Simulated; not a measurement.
# As4Ag2La2, a composed functional: a self-consistent calculation at fixed positions

Program: an electronic-structure code (development build), plane waves with its own PAW datasets. The cell is a known structure type with other elements put in, then strained and with its atoms displaced. It was generated, and needn't be a real material.

## Input

Lengths are in Å, energies in eV and positions fractional. Keys for the starting density, mixing and convergence are left out.

```yaml
crystal:
  lattice:
    - [4.304493, 0.017371, 0.0283]
    - [0.017371, 4.28416, -0.011944]
    - [0.06953, -0.029346, 10.553503]
  atoms:
    - { symbol: As, position: [0.763127, 0.225068, 0.992756] }
    - { symbol: As, position: [0.262651, 0.739443, 0.004215] }
    - { symbol: Ag, position: [0.722856, 0.253888, 0.499424] }
    - { symbol: Ag, position: [0.253003, 0.74081, 0.505522] }
    - { symbol: As, position: [0.284582, 0.244355, 0.666815] }
    - { symbol: As, position: [0.752719, 0.730847, 0.331301] }
    - { symbol: La, position: [0.250083, 0.242192, 0.233258] }
    - { symbol: La, position: [0.749982, 0.76879, 0.763855] }
kpoints:
  mp_grid: { grid: [4, 4, 2], shift: [0.0, 0.5, 0.0] }
magnetization:
  spin_polarized: false
scf:
  occupations: { method: fermi_dirac, width: 0.0314 }
  lower_state_search: "off"
hamiltonian:
  pseudopotentials: { kind: paw }
  xc: { exchange: { slater: 0.46, pbe: 0.54 }, correlation: pbe }
basis:
  ecutwfc: 420
```

## Result

- Free energy: -46501.7905 eV per cell, -5812.7238 eV per atom (its zero depends on the PAW datasets)
- Energy extrapolated to zero smearing: -46501.7857 eV per cell
- Valence electrons: 120
- k-points at the start of the run: 16
- Spin: not polarised

Electrons near each atom are the smooth valence density's integral over a sphere (radii in Å: As 1.40, Ag 1.40, La 1.40). The spheres may overlap, only waves up to 11 Å⁻¹ are summed, and the values aren't ionic charges.

| Atom | Electrons |
|---|---|
| As 1 | 13.78 |
| As 2 | 13.77 |
| Ag 3 | 18.09 |
| Ag 4 | 18.06 |
| As 5 | 14.05 |
| As 6 | 13.99 |
| La 7 | 8.14 |
| La 8 | 8.15 |

Long-wave Fourier components of the smooth valence density, as the integral over the cell of the density times exp(-iG·r), in electrons:

| h k l | d, Å | Re | Im |
|---|---|---|---|
| 0 0 1 | 10.553 | -20.1 | 0.78 |
| 0 0 2 | 5.276 | 30.5 | -0.96 |
| 1 0 0 | 4.304 | -5.29 | 0.07 |
| 0 1 0 | 4.284 | -0.13 | -0.01 |
| 1 0 1 | 4.004 | 12.3 | -2.26 |
| 0 1 -1 | 3.977 | -6.20 | -1.90 |
| 1 0 -1 | 3.967 | -4.31 | 2.40 |
| 0 1 1 | 3.962 | 11.9 | 2.29 |
| 0 0 3 | 3.518 | 13.1 | 2.24 |
| 1 0 2 | 3.357 | -24.1 | 1.71 |
| 0 1 -2 | 3.335 | 17.1 | 1.03 |
| 0 1 2 | 3.317 | -17.9 | -1.22 |
| 1 0 -2 | 3.314 | 21.0 | -2.84 |
| 1 1 0 | 3.049 | 17.4 | 4.06 |

This state isn't known to be the ground state.
